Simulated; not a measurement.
# Ag2AsKO4PbGeS4Li2, a composed functional: a self-consistent calculation at fixed positions

Program: an electronic-structure code (development build), plane waves with its own PAW datasets. The cell is a stack of two films. It was generated, and needn't be a real material.

## Input

Lengths are in Å, energies in eV and positions fractional. Keys for the starting density, mixing and convergence are left out.

```yaml
crystal:
  lattice:
    - [5.70572, 0.077177, 0.014551]
    - [-1.609173, 5.497933, 0.035513]
    - [0.025495, 0.073681, 10.22713]
  atoms:
    - { symbol: Ag, position: [0.126084, 0.220558, 0.360283] }
    - { symbol: Ag, position: [0.62581, 0.712675, 0.363986] }
    - { symbol: As, position: [0.134821, 0.708028, 0.153054] }
    - { symbol: K, position: [0.630519, 0.207465, 0.159762] }
    - { symbol: O, position: [0.151817, 0.409409, 0.164011] }
    - { symbol: O, position: [0.260363, 0.86706, 0.29266] }
    - { symbol: O, position: [0.811073, 0.738175, 0.162243] }
    - { symbol: O, position: [0.25156, 0.851674, 0.041707] }
    - { symbol: Pb, position: [0.169658, 0.620177, 0.629529] }
    - { symbol: Ge, position: [0.464718, 0.345264, 0.878243] }
    - { symbol: S, position: [0.452609, 0.978138, 0.873016] }
    - { symbol: S, position: [0.094766, 0.32004, 0.894464] }
    - { symbol: S, position: [0.071987, 0.100363, 0.547224] }
    - { symbol: S, position: [0.644458, 0.539877, 0.695629] }
    - { symbol: Li, position: [0.520738, 0.277699, 0.494123] }
    - { symbol: Li, position: [0.819094, 0.98144, 0.754067] }
kpoints:
  mp_grid: { grid: [4, 3, 2], shift: [0.0, 0.0, 0.5] }
magnetization:
  spin_polarized: false
scf:
  occupations: { method: gaussian, width: 0.0324 }
  lower_state_search: "off"
hamiltonian:
  pseudopotentials: { kind: paw }
  xc: { exchange: { rpbe: 0.17, pbe: 0.83 }, correlation: pbesol }
basis:
  ecutwfc: 420
```

## Result

- Free energy: -44137.8263 eV per cell, -2758.6141 eV per atom (its zero depends on the PAW datasets)
- Energy extrapolated to zero smearing: -44137.8254 eV per cell
- Valence electrons: 144
- k-points at the start of the run: 12
- Spin: not polarised

Electrons near each atom are the smooth valence density's integral over a sphere (radii in Å: Ag 1.40, As 1.40, K 1.40, O 0.95, Pb 1.40, Ge 1.40, S 1.32, Li 1.40). The spheres may overlap, only waves up to 11 Å⁻¹ are summed, and the values aren't ionic charges.

| Atom | Electrons |
|---|---|
| Ag 1 | 18.37 |
| Ag 2 | 17.83 |
| As 3 | 17.10 |
| K 4 | 7.86 |
| O 5 | 5.67 |
| O 6 | 5.67 |
| O 7 | 5.54 |
| O 8 | 6.15 |
| Pb 9 | 11.81 |
| Ge 10 | 13.44 |
| S 11 | 5.41 |
| S 12 | 5.37 |
| S 13 | 5.66 |
| S 14 | 5.34 |
| Li 15 | 2.59 |
| Li 16 | 2.70 |

Long-wave Fourier components of the smooth valence density, as its integral over the cell times exp(-iG·r), in electrons:

| h k l | d, Å | Re | Im |
|---|---|---|---|
| 0 0 1 | 10.226 | -1.51 | -28.0 |
| 0 1 0 | 5.519 | -11.3 | 6.72 |
| 1 0 0 | 5.497 | 1.52 | -27.3 |
| 0 0 2 | 5.113 | -16.5 | 9.03 |
| 0 1 1 | 4.886 | 13.9 | -10.1 |
| 1 0 1 | 4.860 | -10.9 | -16.3 |
| 0 1 -1 | 4.828 | -14.1 | 4.53 |
| 1 0 -1 | 4.824 | -3.82 | 8.30 |
| 1 -1 0 | 4.552 | 9.90 | 1.65 |
| 1 -1 -1 | 4.166 | -26.6 | -15.2 |
| 1 -1 1 | 4.152 | -15.5 | -21.3 |
| 0 1 2 | 3.778 | 28.8 | 0.64 |
| 1 0 2 | 3.761 | -6.36 | -27.4 |
| 1 0 -2 | 3.728 | 3.50 | 19.5 |

This state isn't known to be the ground state.
